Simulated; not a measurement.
# ClLuO4Bi2, r2SCAN: a self-consistent calculation at fixed positions

Program: an electronic-structure code (development build), plane waves with its own PAW datasets. The cell is strained, with displaced atoms. It was generated, and needn't be a real material.

## Input

Lengths are in Å, energies in eV and positions fractional. Keys for the starting density, mixing and convergence are left out.

```yaml
crystal:
  lattice:
    - [3.923366, -0.071168, -0.044345]
    - [-0.071168, 3.853269, -0.059674]
    - [-0.10272, -0.138228, 9.352839]
  atoms:
    - { symbol: Cl, position: [0.986268, 0.978961, 0.502496] }
    - { symbol: Lu, position: [0.013959, 0.012915, 0.995283] }
    - { symbol: O, position: [0.487223, 0.002206, 0.856447] }
    - { symbol: O, position: [0.011876, 0.514415, 0.855165] }
    - { symbol: O, position: [0.496352, 0.01526, 0.156411] }
    - { symbol: O, position: [0.98394, 0.49013, 0.153674] }
    - { symbol: Bi, position: [0.499993, 0.514152, 0.717607] }
    - { symbol: Bi, position: [0.514718, 0.502416, 0.277189] }
kpoints:
  mp_grid: { grid: [5, 5, 2], shift: [0.0, 0.0, 0.0] }
magnetization:
  spin_polarized: false
scf:
  occupations: { method: cold, width: 0.051 }
  lower_state_search: "off"
hamiltonian:
  pseudopotentials: { kind: paw }
  xc: r2scan
basis:
  ecutwfc: 500
```

## Result

- Free energy: -42930.2718 eV per cell, -5366.2840 eV per atom (its zero depends on the PAW datasets)
- Energy extrapolated to zero smearing: -42930.2718 eV per cell
- Valence electrons: 86
- k-points at the start of the run: 26
- Spin: not polarised

Electrons near each atom are the smooth valence density's integral over a sphere (radii in Å: Cl 1.28, Lu 1.40, O 0.95, Bi 1.40). The spheres may overlap, only waves up to 11 Å⁻¹ are summed, and the values aren't ionic charges.

| Atom | Electrons |
|---|---|
| Cl 1 | 6.19 |
| Lu 2 | 22.81 |
| O 3 | 5.68 |
| O 4 | 5.68 |
| O 5 | 5.70 |
| O 6 | 5.69 |
| Bi 7 | 12.56 |
| Bi 8 | 12.69 |

Long-wave Fourier components of the smooth valence density, as its integral over the cell times exp(-iG·r), in electrons:

| h k l | d, Å | Re | Im |
|---|---|---|---|
| 0 0 1 | 9.348 | 25.9 | 0.21 |
| 0 0 2 | 4.674 | -0.90 | 0.87 |
| 1 0 0 | 3.921 | 4.66 | -0.80 |
| 0 1 0 | 3.850 | 4.68 | -0.36 |
| 1 0 -1 | 3.646 | 16.2 | -3.20 |
| 0 1 -1 | 3.599 | 19.5 | -3.20 |
| 1 0 1 | 3.586 | 19.7 | -1.66 |
| 0 1 1 | 3.522 | 16.2 | -1.81 |
| 0 0 3 | 3.116 | 4.84 | 3.98 |
| 1 0 -2 | 3.038 | 34.7 | -3.12 |
| 0 1 -2 | 3.018 | 35.9 | -2.93 |
| 1 0 2 | 2.970 | 35.8 | -0.51 |
| 0 1 2 | 2.928 | 33.6 | -0.07 |
| 1 -1 0 | 2.799 | 16.8 | -1.33 |

This state isn't known to be the ground state.
